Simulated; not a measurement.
# H2Si2Ga2Ca2HfInNi, revPBE: a self-consistent calculation at fixed positions

Program: an electronic-structure code (development build), plane waves with its own PAW datasets. The cell is a stack of two films. It was generated, and needn't be a real material.

## Input

Lengths are in Å, energies in eV and positions fractional. Keys for the starting density, mixing and convergence are left out.

```yaml
crystal:
  lattice:
    - [4.183401, -0.03464, -0.000868]
    - [-2.121699, 3.578946, 0.00922]
    - [-0.002757, 0.032216, 13.405043]
  atoms:
    - { symbol: H, position: [0.953523, 0.808924, 0.239905] }
    - { symbol: H, position: [0.928787, 0.800031, 0.580738] }
    - { symbol: Si, position: [0.60823, 0.152158, 0.075177] }
    - { symbol: Si, position: [0.623716, 0.160197, 0.416809] }
    - { symbol: Ga, position: [0.946254, 0.80969, 0.117384] }
    - { symbol: Ga, position: [0.947992, 0.811975, 0.449275] }
    - { symbol: Ca, position: [0.291541, 0.498803, 0.265393] }
    - { symbol: Ca, position: [0.277953, 0.463895, 0.60785] }
    - { symbol: Hf, position: [0.912921, 0.696608, 0.743978] }
    - { symbol: In, position: [0.905147, 0.715469, 0.945773] }
    - { symbol: Ni, position: [0.222374, 0.361782, 0.809082] }
kpoints:
  mp_grid: { grid: [5, 5, 2], shift: [0.0, 0.5, 0.0] }
magnetization:
  spin_polarized: false
scf:
  occupations: { method: fermi_dirac }
  lower_state_search: "off"
hamiltonian:
  pseudopotentials: { kind: paw }
  xc: revpbe
basis:
  ecutwfc: 420
```

## Result

- Free energy: -39697.6447 eV per cell, -3608.8768 eV per atom (its zero depends on the PAW datasets)
- Energy extrapolated to zero smearing: -39697.5718 eV per cell
- Valence electrons: 113
- k-points at the start of the run: 26
- Spin: not polarised

Electrons near each atom are the smooth valence density's integral over a sphere (radii in Å: H 0.66, Si 1.40, Ga 1.40, Ca 1.40, Hf 1.40, In 1.40, Ni 1.38). The spheres may overlap, only waves up to 11 Å⁻¹ are summed, and the values aren't ionic charges.

| Atom | Electrons |
|---|---|
| H 1 | 0.69 |
| H 2 | 0.69 |
| Si 3 | 3.36 |
| Si 4 | 3.38 |
| Ga 5 | 12.61 |
| Ga 6 | 12.30 |
| Ca 7 | 8.45 |
| Ca 8 | 8.63 |
| Hf 9 | 24.11 |
| In 10 | 11.66 |
| Ni 11 | 17.70 |

Long-wave Fourier components of the smooth valence density, as its integral over the cell times exp(-iG·r), in electrons:

| h k l | d, Å | Re | Im |
|---|---|---|---|
| 0 0 1 | 13.405 | 5.55 | 25.9 |
| 0 0 2 | 6.702 | -20.2 | 4.68 |
| 0 0 3 | 4.468 | -13.7 | -26.4 |
| 1 -1 0 | 3.634 | 31.7 | -20.7 |
| 1 0 0 | 3.581 | 41.0 | -2.78 |
| 0 1 0 | 3.561 | -20.4 | 30.8 |
| 1 -1 -1 | 3.509 | -2.78 | -14.5 |
| 1 -1 1 | 3.505 | 7.38 | 2.64 |
| 1 0 1 | 3.461 | 9.35 | 16.7 |
| 1 0 -1 | 3.458 | 1.28 | -9.90 |
| 0 1 1 | 3.446 | -1.83 | -15.8 |
| 0 1 -1 | 3.438 | 0.81 | 19.5 |
| 0 0 4 | 3.351 | 14.1 | -1.45 |
| 1 -1 -2 | 3.198 | -2.06 | -9.56 |

This state isn't known to be the ground state.
